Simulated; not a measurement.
# Ca2Au4Rh4, a composed functional: a self-consistent calculation at fixed positions

Program: an electronic-structure code (development build), plane waves with its own PAW datasets. The cell is a known structure type with other elements put in, at an estimated volume. It was generated, and needn't be a real material.

## Input

Lengths are in Å, energies in eV and positions fractional. Keys for the starting density, mixing and convergence are left out.

```yaml
crystal:
  lattice:
    - [0.0, 5.12660453, 3.23575312]
    - [0.0, -5.12660453, 3.23575312]
    - [5.88449906, 0.0, -3.23575312]
  atoms:
    - { symbol: Ca, position: [0.0, 0.0, 0.0] }
    - { symbol: Ca, position: [0.75, 0.25, 0.5] }
    - { symbol: Au, position: [0.3245, 0.6755, 0.0] }
    - { symbol: Au, position: [0.6755, 0.3245, 0.0] }
    - { symbol: Au, position: [0.4255, 0.5745, 0.5] }
    - { symbol: Au, position: [0.0745, 0.9255, 0.5] }
    - { symbol: Rh, position: [0.3707, 0.3707, 0.7414] }
    - { symbol: Rh, position: [0.6293, 0.6293, 0.2586] }
    - { symbol: Rh, position: [0.3793, 0.8793, 0.7586] }
    - { symbol: Rh, position: [0.1207, 0.6207, 0.2414] }
kpoints:
  mp_grid: { grid: [4, 4, 3], shift: [0.5, 0.5, 0.5] }
magnetization:
  spin_polarized: false
scf:
  occupations: { method: fermi_dirac, width: 0.1469 }
  lower_state_search: "off"
hamiltonian:
  pseudopotentials: { kind: paw }
  xc: { exchange: { b88: 0.54, slater: 0.46 }, correlation: pbe }
basis:
  ecutwfc: 420
```

## Result

- Free energy: -80889.8187 eV per cell, -8088.9819 eV per atom (its zero depends on the PAW datasets)
- Energy extrapolated to zero smearing: -80889.4455 eV per cell
- Valence electrons: 164
- k-points at the start of the run: 16
- Spin: not polarised

Electrons near each atom are the smooth valence density's integral over a sphere (radii in Å: Ca 1.40, Au 1.40, Rh 1.40). The spheres may overlap, only waves up to 11 Å⁻¹ are summed, and the values aren't ionic charges.

| Atom | Electrons |
|---|---|
| Ca 1 | 8.31 |
| Ca 2 | 8.31 |
| Au 3 | 18.56 |
| Au 4 | 18.56 |
| Au 5 | 18.56 |
| Au 6 | 18.56 |
| Rh 7 | 16.98 |
| Rh 8 | 16.98 |
| Rh 9 | 16.98 |
| Rh 10 | 16.98 |

Long-wave Fourier components of the smooth valence density, as its integral over the cell times exp(-iG·r), in electrons:

| h k l | d, Å | Re | Im |
|---|---|---|---|
| 0 1 0 | 4.962 | -26.1 | 26.1 |
| 1 0 0 | 4.962 | -26.1 | -26.1 |
| 1 0 -1 | 4.962 | -26.1 | 26.1 |
| 0 1 -1 | 4.962 | -26.1 | -26.1 |
| 1 -1 -1 | 3.865 | -22.7 | 0.00 |
| 1 -1 1 | 3.865 | -22.7 | 0.00 |
| 0 1 1 | 3.188 | 11.9 | 11.9 |
| 1 0 1 | 3.188 | 11.9 | -11.9 |
| 1 0 -2 | 3.188 | 11.9 | 11.9 |
| 0 1 -2 | 3.188 | 11.9 | -11.9 |
| 0 0 2 | 2.942 | 14.9 | 0.00 |
| 1 -2 0 | 2.927 | 13.5 | -13.5 |
| 1 -2 1 | 2.927 | 13.5 | 13.5 |
| 2 -1 0 | 2.927 | 13.5 | -13.5 |

This state isn't known to be the ground state.
